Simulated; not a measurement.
# Rh2Al2, PBE +U with spin-orbit coupling: a self-consistent calculation at fixed positions

Program: an electronic-structure code (development build), plane waves with its own PAW datasets. The cell is a known structure type with other elements put in, at an estimated volume. It was generated, and needn't be a real material.

## Input

Lengths are in Å, energies in eV and positions fractional. Keys for the starting density, mixing and convergence are left out.

```yaml
crystal:
  lattice:
    - [2.949598, 2.949598, 0.0]
    - [2.949598, -2.949598, 0.0]
    - [0.0, 0.0, 2.949598]
  atoms:
    - { symbol: Rh, position: [0.0, 0.5, 0.5], spin: 1, spin_axis: [0.0, 0.0, 1.0] }
    - { symbol: Rh, position: [0.5, 0.0, 0.5], spin: 1, spin_axis: [0.0, 0.0, 1.0] }
    - { symbol: Al, position: [0.0, 0.0, 0.0] }
    - { symbol: Al, position: [0.5, 0.5, 0.0] }
kpoints:
  mp_grid: { grid: [4, 4, 6], shift: [0.0, 0.0, 0.5] }
magnetization:
  noncollinear: true
  spin_orbit: true
scf:
  occupations: { method: gaussian, width: 0.0909 }
hamiltonian:
  pseudopotentials: { kind: paw_fr }
  xc: pbe
  hubbard:
    projectors: all-electron-ortho-atomic
    sites: [{ species: Rh, l: d, u_eff: 2.15 }]
basis:
  ecutwfc: 420
```

## Result

- Free energy: -13885.9699 eV per cell, -3471.4925 eV per atom (its zero depends on the PAW datasets)
- Energy extrapolated to zero smearing: -13885.9658 eV per cell
- Valence electrons: 40
- k-points at the start of the run: 18
- Spin: spinor wavefunctions, with every site's spin moment under 0.01 μB

Electrons near each atom are the smooth valence density's integral over a sphere (radii in Å: Rh 1.40, Al 1.40). The spheres may overlap, only waves up to 11 Å⁻¹ are summed, and the values aren't ionic charges.

| Atom | Electrons |
|---|---|
| Rh 1 | 16.69 |
| Rh 2 | 16.69 |
| Al 3 | 2.67 |
| Al 4 | 2.67 |

Eigenvalues of the Hubbard occupation matrices (spin and orbital together):

- Rh 1 4d: 0.80 0.80 0.81 0.81 0.89 0.89 0.90 0.90 0.90 0.90
- Rh 2 4d: 0.80 0.80 0.81 0.81 0.89 0.89 0.90 0.90 0.90 0.90

Long-wave Fourier components of the smooth valence density, as its integral over the cell times exp(-iG·r), in electrons:

| h k l | d, Å | Re | Im |
|---|---|---|---|
| 0 0 1 | 2.950 | -20.3 | 0.00 |
| 1 1 0 | 2.950 | -20.3 | 0.00 |
| 1 -1 0 | 2.950 | -20.3 | 0.00 |
| 0 2 0 | 2.086 | 14.0 | 0.00 |
| 1 1 1 | 2.086 | 14.0 | 0.00 |
| 1 1 -1 | 2.086 | 14.0 | 0.00 |
| 1 -1 1 | 2.086 | 14.0 | 0.00 |
| 1 -1 -1 | 2.086 | 14.0 | 0.00 |
| 2 0 0 | 2.086 | 14.0 | 0.00 |
| 0 2 1 | 1.703 | -10.4 | 0.00 |
| 0 2 -1 | 1.703 | -10.4 | 0.00 |
| 2 0 1 | 1.703 | -10.4 | 0.00 |
| 2 0 -1 | 1.703 | -10.4 | 0.00 |
| 0 0 2 | 1.475 | 6.94 | 0.00 |

This state isn't known to be the ground state.
